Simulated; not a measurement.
# Cl6Ir2, PBE with spin-orbit coupling: a self-consistent calculation at fixed positions

Program: an electronic-structure code (development build), plane waves with its own PAW datasets. The cell is a known structure type with other elements put in, at an estimated volume. It was generated, and needn't be a real material.

## Input

Lengths are in Å, energies in eV and positions fractional. Keys for the starting density, mixing and convergence are left out.

```yaml
crystal:
  lattice:
    - [5.929182, 0.0, 0.0]
    - [2.964591, -5.166858, 0.0]
    - [1.913046, 0.0, -5.651837]
  atoms:
    - { symbol: Cl, position: [0.419, 0.656, 0.228] }
    - { symbol: Cl, position: [0.925, 0.656, 0.772] }
    - { symbol: Cl, position: [0.581, 0.344, 0.772] }
    - { symbol: Cl, position: [0.075, 0.344, 0.228] }
    - { symbol: Ir, position: [0.167, 0.666, 0.0] }
    - { symbol: Ir, position: [0.833, 0.334, 0.0] }
    - { symbol: Cl, position: [0.233, 0.0, 0.774] }
    - { symbol: Cl, position: [0.767, 0.0, 0.226] }
kpoints:
  mp_grid: { grid: [4, 4, 3], shift: [0.0, 0.5, 0.0] }
magnetization:
  noncollinear: true
  spin_orbit: true
scf:
  occupations: { method: fermi_dirac }
hamiltonian:
  pseudopotentials: { kind: paw_fr }
  xc: pbe
basis:
  ecutwfc: 420
```

## Result

- Free energy: -30415.1618 eV per cell, -3801.8952 eV per atom (its zero depends on the PAW datasets)
- Energy extrapolated to zero smearing: -30415.1616 eV per cell
- Valence electrons: 76
- k-points at the start of the run: 16
- Spin: spinor wavefunctions, with every site's spin moment under 0.01 μB

Electrons near each atom are the smooth valence density's integral over a sphere (radii in Å: Cl 1.28, Ir 1.40). The spheres may overlap, only waves up to 11 Å⁻¹ are summed, and the values aren't ionic charges.

| Atom | Electrons |
|---|---|
| Cl 1 | 6.34 |
| Cl 2 | 6.34 |
| Cl 3 | 6.34 |
| Cl 4 | 6.34 |
| Ir 5 | 16.20 |
| Ir 6 | 16.20 |
| Cl 7 | 6.31 |
| Cl 8 | 6.31 |

Long-wave Fourier components of the smooth valence density, as its integral over the cell times exp(-iG·r), in electrons:

| h k l | d, Å | Re | Im |
|---|---|---|---|
| 0 0 1 | 5.652 | 33.5 | 0.00 |
| 0 1 0 | 5.167 | -15.2 | 0.00 |
| 1 0 0 | 4.934 | 14.9 | 0.00 |
| 1 1 0 | 4.934 | 14.9 | 0.00 |
| 1 0 1 | 4.378 | 13.5 | 0.00 |
| 1 1 1 | 4.378 | 13.5 | 0.00 |
| 0 1 1 | 3.813 | -11.9 | 0.00 |
| 0 1 -1 | 3.813 | -11.9 | 0.00 |
| 1 0 -1 | 3.287 | 10.3 | 0.00 |
| 1 1 -1 | 3.287 | 10.3 | 0.00 |
| 1 2 0 | 2.936 | -19.0 | 0.00 |
| 1 -1 0 | 2.936 | -19.0 | 0.00 |
| 2 1 1 | 2.915 | 17.4 | 0.00 |
| 0 0 2 | 2.826 | 0.56 | 0.00 |

This state isn't known to be the ground state.
